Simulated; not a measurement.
# Si2PrTbO8Li4, PBE: a self-consistent calculation at fixed positions

Program: an electronic-structure code (development build), plane waves with its own PAW datasets. The cell is a crystal's, with a point defect. It was generated, and needn't be a real material.

## Input

Lengths are in Å, energies in eV and positions fractional. Keys for the starting density, mixing and convergence are left out.

```yaml
crystal:
  lattice:
    - [-5.007358, -0.084696, 6.445863]
    - [2.452946, -2.547746, 3.216407]
    - [2.479458, 2.516076, 3.171132]
  atoms:
    - { symbol: Si, position: [0.006672, 0.003539, 0.963123] }
    - { symbol: Si, position: [0.51525, 0.471069, 0.507622] }
    - { symbol: Pr, position: [0.268373, 0.262508, 0.242302] }
    - { symbol: Tb, position: [0.750183, 0.734934, 0.753214] }
    - { symbol: O, position: [0.478043, 0.48843, 0.840823] }
    - { symbol: O, position: [0.981091, 0.97198, 0.371407] }
    - { symbol: O, position: [0.335256, 0.71248, 0.312246] }
    - { symbol: O, position: [0.844971, 0.202717, 0.833448] }
    - { symbol: O, position: [0.173289, 0.142573, 0.795913] }
    - { symbol: O, position: [0.653601, 0.657486, 0.277282] }
    - { symbol: O, position: [0.015689, 0.630611, 0.052612] }
    - { symbol: O, position: [0.530625, 0.116606, 0.526534] }
    - { symbol: Li, position: [0.117341, 0.635475, 0.642126] }
    - { symbol: Li, position: [0.616571, 0.113913, 0.136247] }
    - { symbol: Li, position: [0.38779, 0.857382, 0.881397] }
    - { symbol: Li, position: [0.885694, 0.413204, 0.351518] }
kpoints:
  mp_grid: { grid: [3, 4, 4], shift: [0.5, 0.5, 0.5] }
magnetization:
  spin_polarized: false
scf:
  occupations: { method: fermi_dirac }
  lower_state_search: "off"
hamiltonian:
  pseudopotentials: { kind: paw }
  xc: pbe
basis:
  ecutwfc: 420
```

## Result

- Free energy: -23520.5077 eV per cell, -1470.0317 eV per atom (its zero depends on the PAW datasets)
- Energy extrapolated to zero smearing: -23519.8019 eV per cell
- Valence electrons: 100
- k-points at the start of the run: 24
- Spin: not polarised

Electrons near each atom are the smooth valence density's integral over a sphere (radii in Å: Si 1.40, Pr 1.40, Tb 1.40, O 0.95, Li 1.40). The spheres may overlap, only waves up to 11 Å⁻¹ are summed, and the values aren't ionic charges.

| Atom | Electrons |
|---|---|
| Si 1 | 7.58 |
| Si 2 | 7.45 |
| Pr 3 | 10.66 |
| Tb 4 | 17.13 |
| O 5 | 5.93 |
| O 6 | 5.74 |
| O 7 | 5.78 |
| O 8 | 5.94 |
| O 9 | 5.91 |
| O 10 | 5.94 |
| O 11 | 5.91 |
| O 12 | 5.89 |
| Li 13 | 3.74 |
| Li 14 | 3.83 |
| Li 15 | 4.35 |
| Li 16 | 4.28 |

Long-wave Fourier components of the smooth valence density, as its integral over the cell times exp(-iG·r), in electrons:

| h k l | d, Å | Re | Im |
|---|---|---|---|
| 1 0 0 | 7.902 | -1.48 | 6.25 |
| 0 1 0 | 4.254 | -1.27 | 7.92 |
| 0 0 1 | 4.244 | 1.23 | 5.75 |
| 1 1 0 | 4.010 | -9.39 | -1.47 |
| 2 0 0 | 3.951 | -6.38 | 1.34 |
| 1 0 1 | 3.940 | -9.71 | 0.05 |
| 1 1 1 | 3.912 | 2.35 | -6.12 |
| 0 1 1 | 3.907 | -9.64 | 1.73 |
| 1 0 -1 | 3.565 | 20.4 | -1.49 |
| 1 -1 0 | 3.528 | 19.8 | -1.37 |
| 2 1 1 | 3.208 | 4.76 | -0.24 |
| 1 -1 -1 | 3.199 | 0.05 | -6.96 |
| 2 1 0 | 3.144 | 2.31 | -6.37 |
| 2 0 1 | 3.081 | -0.76 | -5.14 |

This state isn't known to be the ground state.
